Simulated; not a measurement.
# Ge2BaS2, r2SCAN: a self-consistent calculation at fixed positions

Program: an electronic-structure code (development build), plane waves with its own PAW datasets. The cell is a known structure type with other elements put in, then strained and with its atoms displaced. It was generated, and needn't be a real material.

## Input

Lengths are in Å, energies in eV and positions fractional. Keys for the starting density, mixing and convergence are left out.

```yaml
crystal:
  lattice:
    - [-0.013316, 4.297642, -0.010739]
    - [4.325933, -0.013316, 0.008945]
    - [2.141931, 2.159424, -6.925955]
  atoms:
    - { symbol: Ge, position: [0.349424, 0.384294, 0.298421] }
    - { symbol: Ge, position: [0.60007, 0.64175, 0.75157] }
    - { symbol: Ba, position: [0.022406, 0.039122, 0.967764] }
    - { symbol: S, position: [0.747199, 0.246276, 0.526342] }
    - { symbol: S, position: [0.26889, 0.776106, 0.520783] }
kpoints:
  mp_grid: { grid: [5, 4, 3], shift: [0.5, 0.0, 0.5] }
magnetization:
  spin_polarized: false
scf:
  occupations: { method: fermi_dirac }
  lower_state_search: "off"
hamiltonian:
  pseudopotentials: { kind: paw }
  xc: r2scan
basis:
  ecutwfc: 500
```

## Result

- Free energy: -16381.8659 eV per cell, -3276.3732 eV per atom (its zero depends on the PAW datasets)
- Energy extrapolated to zero smearing: -16381.8119 eV per cell
- Valence electrons: 50
- k-points at the start of the run: 31
- Spin: not polarised

Electrons near each atom are the smooth valence density's integral over a sphere (radii in Å: Ge 1.40, Ba 1.40, S 1.32). The spheres may overlap, only waves up to 11 Å⁻¹ are summed, and the values aren't ionic charges.

| Atom | Electrons |
|---|---|
| Ge 1 | 12.60 |
| Ge 2 | 12.74 |
| Ba 3 | 7.34 |
| S 4 | 5.22 |
| S 5 | 5.24 |

Long-wave Fourier components of the smooth valence density, as its integral over the cell times exp(-iG·r), in electrons:

| h k l | d, Å | Re | Im |
|---|---|---|---|
| 0 0 1 | 6.925 | -6.30 | 3.72 |
| 0 1 0 | 4.134 | -9.61 | -0.04 |
| 0 1 1 | 4.124 | -8.72 | 3.14 |
| 1 0 1 | 4.110 | -7.76 | 0.23 |
| 1 0 0 | 4.099 | -10.9 | -3.18 |
| 0 0 2 | 3.462 | -8.76 | 5.99 |
| 0 1 -1 | 3.163 | 18.8 | -0.43 |
| 1 0 2 | 3.153 | 20.5 | -1.70 |
| 0 1 2 | 3.150 | 19.7 | -6.14 |
| 1 0 -1 | 3.138 | 18.9 | 3.69 |
| 1 -1 0 | 3.058 | 16.9 | 4.89 |
| 1 1 1 | 3.039 | 17.4 | -0.74 |
| 1 -1 1 | 2.804 | 4.40 | 0.05 |
| 1 -1 -1 | 2.791 | 5.35 | -0.39 |

This state isn't known to be the ground state.
